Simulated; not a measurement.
# Ge2Zr2Pt2, PBE: a self-consistent calculation at fixed positions

Program: an electronic-structure code (development build), plane waves with its own PAW datasets. The cell is a known structure type with other elements put in, at an estimated volume. It was generated, and needn't be a real material.

## Input

Lengths are in Å, energies in eV and positions fractional. Keys for the starting density, mixing and convergence are left out.

```yaml
crystal:
  lattice:
    - [3.533229, 0.0, 0.0]
    - [0.0, 3.533229, 0.0]
    - [0.0, 0.0, 7.829871]
  atoms:
    - { symbol: Ge, position: [0.0, 0.0, 0.0] }
    - { symbol: Ge, position: [0.5, 0.5, 0.0] }
    - { symbol: Zr, position: [0.0, 0.5, 0.277] }
    - { symbol: Zr, position: [0.5, 0.0, 0.723] }
    - { symbol: Pt, position: [0.0, 0.5, 0.622] }
    - { symbol: Pt, position: [0.5, 0.0, 0.378] }
kpoints:
  mp_grid: { grid: [5, 5, 3], shift: [0.5, 0.5, 0.5] }
magnetization:
  spin_polarized: false
scf:
  occupations: { method: fermi_dirac, width: 0.0202 }
  lower_state_search: "off"
hamiltonian:
  pseudopotentials: { kind: paw }
  xc: pbe
basis:
  ecutwfc: 420
```

## Result

- Free energy: -42005.5948 eV per cell, -7000.9325 eV per atom (its zero depends on the PAW datasets)
- Energy extrapolated to zero smearing: -42005.5918 eV per cell
- Valence electrons: 88
- k-points at the start of the run: 12
- Spin: not polarised

Electrons near each atom are the smooth valence density's integral over a sphere (radii in Å: Ge 1.40, Zr 1.40, Pt 1.40). The spheres may overlap, only waves up to 11 Å⁻¹ are summed, and the values aren't ionic charges.

| Atom | Electrons |
|---|---|
| Ge 1 | 13.39 |
| Ge 2 | 13.39 |
| Zr 3 | 10.39 |
| Zr 4 | 10.39 |
| Pt 5 | 17.26 |
| Pt 6 | 17.26 |

Long-wave Fourier components of the smooth valence density, as the integral over the cell of the density times exp(-iG·r), in electrons:

| h k l | d, Å | Re | Im |
|---|---|---|---|
| 0 0 1 | 7.830 | -1.33 | 0.00 |
| 0 0 2 | 3.915 | 8.46 | 0.00 |
| 0 1 1 | 3.220 | 0.00 | -3.40 |
| 0 1 -1 | 3.220 | 0.00 | 3.40 |
| 1 0 1 | 3.220 | 0.00 | 3.40 |
| 1 0 -1 | 3.220 | 0.00 | -3.40 |
| 0 1 2 | 2.623 | 0.00 | 15.6 |
| 0 1 -2 | 2.623 | 0.00 | -15.6 |
| 1 0 2 | 2.623 | 0.00 | -15.6 |
| 1 0 -2 | 2.623 | 0.00 | 15.6 |
| 0 0 3 | 2.610 | 35.0 | 0.00 |
| 1 1 0 | 2.498 | -9.81 | 0.00 |
| 1 -1 0 | 2.498 | -9.81 | 0.00 |
| 1 1 1 | 2.380 | 30.1 | 0.00 |

This state isn't known to be the ground state.
